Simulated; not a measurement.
# BiCl5, a composed functional: a self-consistent calculation at fixed positions

Program: an electronic-structure code (development build), plane waves with its own PAW datasets. The cell is a known structure type with other elements put in, at an estimated volume. It was generated, and needn't be a real material.

## Input

Lengths are in Å, energies in eV and positions fractional. Keys for the starting density, mixing and convergence are left out.

```yaml
crystal:
  lattice:
    - [0.0, 0.0, 5.2944]
    - [4.03651, -4.03651, 2.6472]
    - [4.03651, 4.03651, -2.6472]
  atoms:
    - { symbol: Bi, position: [0.0, 0.0, 0.0] }
    - { symbol: Cl, position: [0.5, 0.0, 0.0] }
    - { symbol: Cl, position: [0.095, 0.1909, 0.3809] }
    - { symbol: Cl, position: [0.2859, 0.6191, 0.1909] }
    - { symbol: Cl, position: [0.905, 0.8091, 0.6191] }
    - { symbol: Cl, position: [0.7141, 0.3809, 0.8091] }
kpoints:
  mp_grid: { grid: [3, 2, 2], shift: [0, 0, 0] }
magnetization:
  spin_polarized: false
scf:
  occupations: { method: fermi_dirac }
hamiltonian:
  pseudopotentials: { kind: paw }
  xc:
    exchange: pbe
    correlation: pbe
    exx: { coeff: 0.13, omega: 0.149 }
basis:
  ecutwfc: 420
```

## Result

The hybrid ran on the mesh above. Its free energy and density were then corrected to a 4×3×3 mesh, by adding the change that a PBE run showed between the two meshes.

- Free energy: -17799.8472 eV per cell, -2966.6412 eV per atom (its zero depends on the PAW datasets)
- Valence electrons: 50
- k-points at the start of the run: 8
- Spin: not polarised

Electrons near each atom are the smooth valence density's integral over a sphere (radii in Å: Bi 1.40, Cl 1.28). The spheres may overlap, only waves up to 11 Å⁻¹ are summed, and the values aren't ionic charges.

| Atom | Electrons |
|---|---|
| Bi 1 | 12.76 |
| Cl 2 | 6.22 |
| Cl 3 | 6.15 |
| Cl 4 | 6.15 |
| Cl 5 | 6.15 |
| Cl 6 | 6.15 |

Long-wave Fourier components of the smooth valence density, as its integral over the cell times exp(-iG·r), in electrons:

| h k l | d, Å | Re | Im |
|---|---|---|---|
| 0 0 1 | 5.708 | 13.4 | 0.00 |
| 0 1 0 | 5.708 | 13.4 | 0.00 |
| 1 0 0 | 4.427 | 11.6 | 0.00 |
| 1 0 -1 | 4.427 | 11.6 | 0.00 |
| 1 1 0 | 4.427 | 11.6 | 0.00 |
| 1 1 -1 | 4.427 | 11.6 | 0.00 |
| 0 1 1 | 4.037 | 9.42 | 0.00 |
| 0 1 -1 | 4.037 | 9.42 | 0.00 |
| 1 0 1 | 2.983 | -9.31 | 0.00 |
| 1 0 -2 | 2.983 | 6.19 | 0.00 |
| 1 1 1 | 2.983 | 6.20 | 0.00 |
| 1 1 -2 | 2.983 | -9.31 | 0.00 |
| 1 2 0 | 2.983 | -9.31 | 0.00 |
| 1 2 -1 | 2.983 | 6.20 | 0.00 |

This state isn't known to be the ground state.
